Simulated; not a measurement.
# Cd2P2Se6, a composed functional: a self-consistent calculation at fixed positions

Program: an electronic-structure code (development build), plane waves with its own PAW datasets. The cell is a known structure type with other elements put in, at an estimated volume. It was generated, and needn't be a real material. It carries a charge of +1 e.

## Input

Lengths are in Å, energies in eV and positions fractional. Keys for the starting density, mixing and convergence are left out.

```yaml
crystal:
  lattice:
    - [3.247236, 5.624376, 0.0]
    - [-3.247236, 5.624376, 0.0]
    - [-3.247236, 1.874789, 6.778992]
  atoms:
    - { symbol: Cd, position: [0.3291, 0.3418, 0.9873] }
    - { symbol: Cd, position: [0.67128, 0.65744, 0.01394] }
    - { symbol: P, position: [0.0567, 0.8866, 0.17] }
    - { symbol: P, position: [0.9424, 0.1152, 0.8271] }
    - { symbol: Se, position: [0.7651, 0.1362, 0.2603] }
    - { symbol: Se, position: [0.0987, 0.5048, 0.2603] }
    - { symbol: Se, position: [0.3965, 0.8384, 0.2603] }
    - { symbol: Se, position: [0.2303, 0.8648, 0.7413] }
    - { symbol: Se, position: [0.9049, 0.489, 0.7413] }
    - { symbol: Se, position: [0.6061, 0.1636, 0.7413] }
kpoints:
  mp_grid: { grid: [2, 2, 2], shift: [0, 0, 0] }
magnetization:
  spin_polarized: false
scf:
  occupations: { method: fermi_dirac }
hamiltonian:
  pseudopotentials: { kind: paw }
  xc:
    exchange: pbe
    correlation: pbe
    exx: [{ coeff: 0.203, omega: 1.022 }, { coeff: 0.054 }]
total_charge: 1
basis:
  ecutwfc: 420
```

## Result

The hybrid ran on the mesh above. Its free energy and density were then corrected to a 4×4×3 mesh, by adding the change that a PBE run showed between the two meshes.

- Free energy: -50856.4941 eV per cell, -5085.6494 eV per atom (its zero depends on the PAW datasets)
- Valence electrons: 145
- k-points at the start of the run: 8
- Spin: not polarised

Electrons near each atom are the smooth valence density's integral over a sphere (radii in Å: Cd 1.40, P 1.39, Se 1.40). The spheres may overlap, only waves up to 11 Å⁻¹ are summed, and the values aren't ionic charges.

| Atom | Electrons |
|---|---|
| Cd 1 | 18.57 |
| Cd 2 | 18.56 |
| P 3 | 5.21 |
| P 4 | 5.36 |
| Se 5 | 15.05 |
| Se 6 | 15.05 |
| Se 7 | 15.05 |
| Se 8 | 15.08 |
| Se 9 | 15.08 |
| Se 10 | 15.08 |

Long-wave Fourier components of the smooth valence density, as the integral over the cell of the density times exp(-iG·r), in electrons:

| h k l | d, Å | Re | Im |
|---|---|---|---|
| 0 0 1 | 6.779 | 34.8 | -0.08 |
| 0 1 1 | 5.421 | -6.02 | 0.01 |
| 1 0 0 | 5.421 | -6.03 | 0.01 |
| 1 1 0 | 5.421 | -6.03 | -0.01 |
| 0 1 0 | 4.922 | -8.61 | -0.75 |
| 1 0 -1 | 4.922 | -8.61 | -0.76 |
| 1 1 1 | 4.922 | -8.61 | 0.76 |
| 1 1 -1 | 3.772 | -16.4 | -0.74 |
| 0 1 2 | 3.772 | -16.4 | 0.74 |
| 1 0 1 | 3.772 | -16.4 | 0.74 |
| 0 0 2 | 3.389 | -42.9 | 0.43 |
| 0 1 -1 | 3.296 | -22.1 | -0.05 |
| 1 0 -2 | 3.296 | -22.1 | -0.06 |
| 1 1 2 | 3.296 | -22.1 | 0.06 |

This state isn't known to be the ground state.
